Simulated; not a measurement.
# ReO6Ba2Ca, r2SCAN: a self-consistent calculation at fixed positions

Program: an electronic-structure code (development build), plane waves with its own PAW datasets. The cell matches entry 1529017 of the Crystallography Open Database, at 0.963 times its volume per atom. It carries a charge of +2 e.

## Input

Lengths are in Å, energies in eV and positions fractional. Keys for the starting density, mixing and convergence are left out.

```yaml
crystal:
  lattice:
    - [0.0, 4.13256729, 4.13256729]
    - [4.13256729, 0.0, 4.13256729]
    - [4.13256729, 4.13256729, 0.0]
  atoms:
    - { symbol: Re, position: [0.0, 0.0, 0.0] }
    - { symbol: O, position: [0.767, 0.233, 0.233] }
    - { symbol: O, position: [0.233, 0.767, 0.233] }
    - { symbol: O, position: [0.233, 0.767, 0.767] }
    - { symbol: O, position: [0.767, 0.233, 0.767] }
    - { symbol: O, position: [0.233, 0.233, 0.767] }
    - { symbol: O, position: [0.767, 0.767, 0.233] }
    - { symbol: Ba, position: [0.25, 0.25, 0.25] }
    - { symbol: Ba, position: [0.75, 0.75, 0.75] }
    - { symbol: Ca, position: [0.5, 0.5, 0.5] }
kpoints:
  mp_grid: { grid: [4, 4, 4], shift: [0.0, 0.0, 0.0] }
magnetization:
  spin_polarized: false
scf:
  occupations: { method: cold, width: 0.0165 }
  lower_state_search: "off"
hamiltonian:
  pseudopotentials: { kind: paw }
  xc: r2scan
total_charge: 2
basis:
  ecutwfc: 500
```

## Result

- Free energy: -28075.5642 eV per cell, -2807.5564 eV per atom (its zero depends on the PAW datasets)
- Energy extrapolated to zero smearing: -28075.5635 eV per cell
- Valence electrons: 79
- k-points at the start of the run: 8
- Spin: not polarised

Electrons near each atom are the smooth valence density's integral over a sphere (radii in Å: Re 1.40, O 0.95, Ba 1.40, Ca 1.40). The spheres may overlap, only waves up to 11 Å⁻¹ are summed, and the values aren't ionic charges.

| Atom | Electrons |
|---|---|
| Re 1 | 14.37 |
| O 2 | 5.66 |
| O 3 | 5.66 |
| O 4 | 5.66 |
| O 5 | 5.66 |
| O 6 | 5.66 |
| O 7 | 5.66 |
| Ba 8 | 7.28 |
| Ba 9 | 7.28 |
| Ca 10 | 8.86 |

Long-wave Fourier components of the smooth valence density, as the integral over the cell of the density times exp(-iG·r), in electrons:

| h k l | d, Å | Re | Im |
|---|---|---|---|
| 0 0 1 | 4.772 | 6.97 | 0.00 |
| 0 1 0 | 4.772 | 6.97 | 0.00 |
| 1 0 0 | 4.772 | 6.97 | 0.00 |
| 1 1 1 | 4.772 | 6.97 | 0.00 |
| 0 1 1 | 4.133 | 17.1 | 0.00 |
| 1 0 1 | 4.133 | 17.1 | 0.00 |
| 1 1 0 | 4.133 | 17.1 | 0.00 |
| 0 1 -1 | 2.922 | 11.3 | 0.00 |
| 1 0 -1 | 2.922 | 11.3 | 0.00 |
| 1 1 2 | 2.922 | 11.3 | 0.00 |
| 1 2 1 | 2.922 | 11.3 | 0.00 |
| 1 -1 0 | 2.922 | 11.3 | 0.00 |
| 2 1 1 | 2.922 | 11.3 | 0.00 |
| 0 1 2 | 2.492 | 0.76 | 0.00 |

This state isn't known to be the ground state.
